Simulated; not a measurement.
# Y2Re3Si2, r2SCAN: a self-consistent calculation at fixed positions

Program: an electronic-structure code (development build), plane waves with its own PAW datasets. The cell is a known structure type with other elements put in, then strained and with its atoms displaced. It was generated, and needn't be a real material.

## Input

Lengths are in Å, energies in eV and positions fractional. Keys for the starting density, mixing and convergence are left out.

```yaml
crystal:
  lattice:
    - [0.024292, 4.043042, -0.035791]
    - [5.156043, -1.990761, 0.010161]
    - [1.328031, 0.065385, -6.530391]
  atoms:
    - { symbol: "Y", position: [0.605229, 0.235983, 0.668398] }
    - { symbol: "Y", position: [0.404074, 0.76742, 0.326671] }
    - { symbol: Re, position: [0.296993, 0.602949, 0.871798] }
    - { symbol: Re, position: [0.711904, 0.394469, 0.13478] }
    - { symbol: Re, position: [0.013662, 0.039752, 0.984833] }
    - { symbol: Si, position: [0.113333, 0.182924, 0.378275] }
    - { symbol: Si, position: [0.896005, 0.809151, 0.653686] }
kpoints:
  mp_grid: { grid: [5, 4, 3], shift: [0.5, 0.5, 0.5] }
magnetization:
  spin_polarized: false
scf:
  occupations: { method: fermi_dirac }
  lower_state_search: "off"
hamiltonian:
  pseudopotentials: { kind: paw }
  xc: r2scan
basis:
  ecutwfc: 500
```

## Result

- Free energy: -41640.4704 eV per cell, -5948.6386 eV per atom (its zero depends on the PAW datasets)
- Energy extrapolated to zero smearing: -41640.3777 eV per cell
- Valence electrons: 75
- k-points at the start of the run: 30
- Spin: not polarised

Electrons near each atom are the smooth valence density's integral over a sphere (radii in Å: Y 1.40, Re 1.40, Si 1.40). The spheres may overlap, only waves up to 11 Å⁻¹ are summed, and the values aren't ionic charges.

| Atom | Electrons |
|---|---|
| Y 1 | 9.01 |
| Y 2 | 8.90 |
| Re 3 | 13.50 |
| Re 4 | 13.43 |
| Re 5 | 13.39 |
| Si 6 | 3.56 |
| Si 7 | 3.64 |

Long-wave Fourier components of the smooth valence density, as its integral over the cell times exp(-iG·r), in electrons:

| h k l | d, Å | Re | Im |
|---|---|---|---|
| 0 0 1 | 6.528 | 18.1 | 1.16 |
| 0 1 0 | 5.063 | -3.77 | -3.11 |
| 0 1 1 | 4.457 | -2.81 | -1.04 |
| 1 0 0 | 3.765 | -3.16 | -0.49 |
| 1 -1 0 | 3.744 | -3.33 | 1.91 |
| 0 1 -1 | 3.661 | -2.84 | -2.86 |
| 1 0 1 | 3.398 | 14.7 | 0.01 |
| 1 -1 -1 | 3.332 | 10.3 | 0.54 |
| 0 0 2 | 3.264 | 0.51 | 1.66 |
| 1 -1 1 | 3.169 | 2.35 | 3.26 |
| 1 0 -1 | 3.140 | 2.99 | -1.91 |
| 0 1 2 | 3.034 | -8.19 | -0.76 |
| 1 1 0 | 2.601 | 21.5 | -2.62 |
| 1 0 2 | 2.585 | 28.9 | -0.34 |

This state isn't known to be the ground state.
